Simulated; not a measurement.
# PrPb3, r2SCAN: a self-consistent calculation at fixed positions

Program: an electronic-structure code (development build), plane waves with its own PAW datasets. The cell is a known structure type with other elements put in, at an estimated volume. It was generated, and needn't be a real material.

## Input

Lengths are in Å, energies in eV and positions fractional. Keys for the starting density, mixing and convergence are left out.

```yaml
crystal:
  lattice:
    - [4.886368, 0.0, 0.0]
    - [0.0, 4.886368, 0.0]
    - [0.0, 0.0, 4.886368]
  atoms:
    - { symbol: Pr, position: [0.0, 0.0, 0.0] }
    - { symbol: Pb, position: [0.0, 0.5, 0.5] }
    - { symbol: Pb, position: [0.5, 0.0, 0.5] }
    - { symbol: Pb, position: [0.5, 0.5, 0.0] }
kpoints:
  mp_grid: { grid: [4, 4, 4], shift: [0.0, 0.0, 0.0] }
magnetization:
  spin_polarized: false
scf:
  occupations: { method: fermi_dirac }
  lower_state_search: standard
hamiltonian:
  pseudopotentials: { kind: paw }
  xc: r2scan
basis:
  ecutwfc: 500
```

## Result

- Free energy: -42711.9526 eV per cell, -10677.9882 eV per atom (its zero depends on the PAW datasets)
- Energy extrapolated to zero smearing: -42711.8055 eV per cell
- Valence electrons: 55
- k-points at the start of the run: 10
- Spin: not polarised

Electrons near each atom are the smooth valence density's integral over a sphere (radii in Å: Pr 1.40, Pb 1.40). The spheres may overlap, only waves up to 11 Å⁻¹ are summed, and the values aren't ionic charges.

| Atom | Electrons |
|---|---|
| Pr 1 | 10.39 |
| Pb 2 | 12.07 |
| Pb 3 | 12.07 |
| Pb 4 | 12.07 |

Long-wave Fourier components of the smooth valence density, as its integral over the cell times exp(-iG·r), in electrons:

| h k l | d, Å | Re | Im |
|---|---|---|---|
| 0 0 1 | 4.886 | -1.69 | 0.00 |
| 0 1 0 | 4.886 | -1.69 | 0.00 |
| 1 0 0 | 4.886 | -1.69 | 0.00 |
| 0 1 1 | 3.455 | -2.00 | 0.00 |
| 0 1 -1 | 3.455 | -2.00 | 0.00 |
| 1 0 1 | 3.455 | -2.00 | 0.00 |
| 1 0 -1 | 3.455 | -2.00 | 0.00 |
| 1 1 0 | 3.455 | -2.00 | 0.00 |
| 1 -1 0 | 3.455 | -2.00 | 0.00 |
| 1 1 1 | 2.821 | 26.1 | 0.00 |
| 1 1 -1 | 2.821 | 26.1 | 0.00 |
| 1 -1 1 | 2.821 | 26.1 | 0.00 |
| 1 -1 -1 | 2.821 | 26.1 | 0.00 |
| 0 0 2 | 2.443 | 21.4 | 0.00 |

This state isn't known to be the ground state.
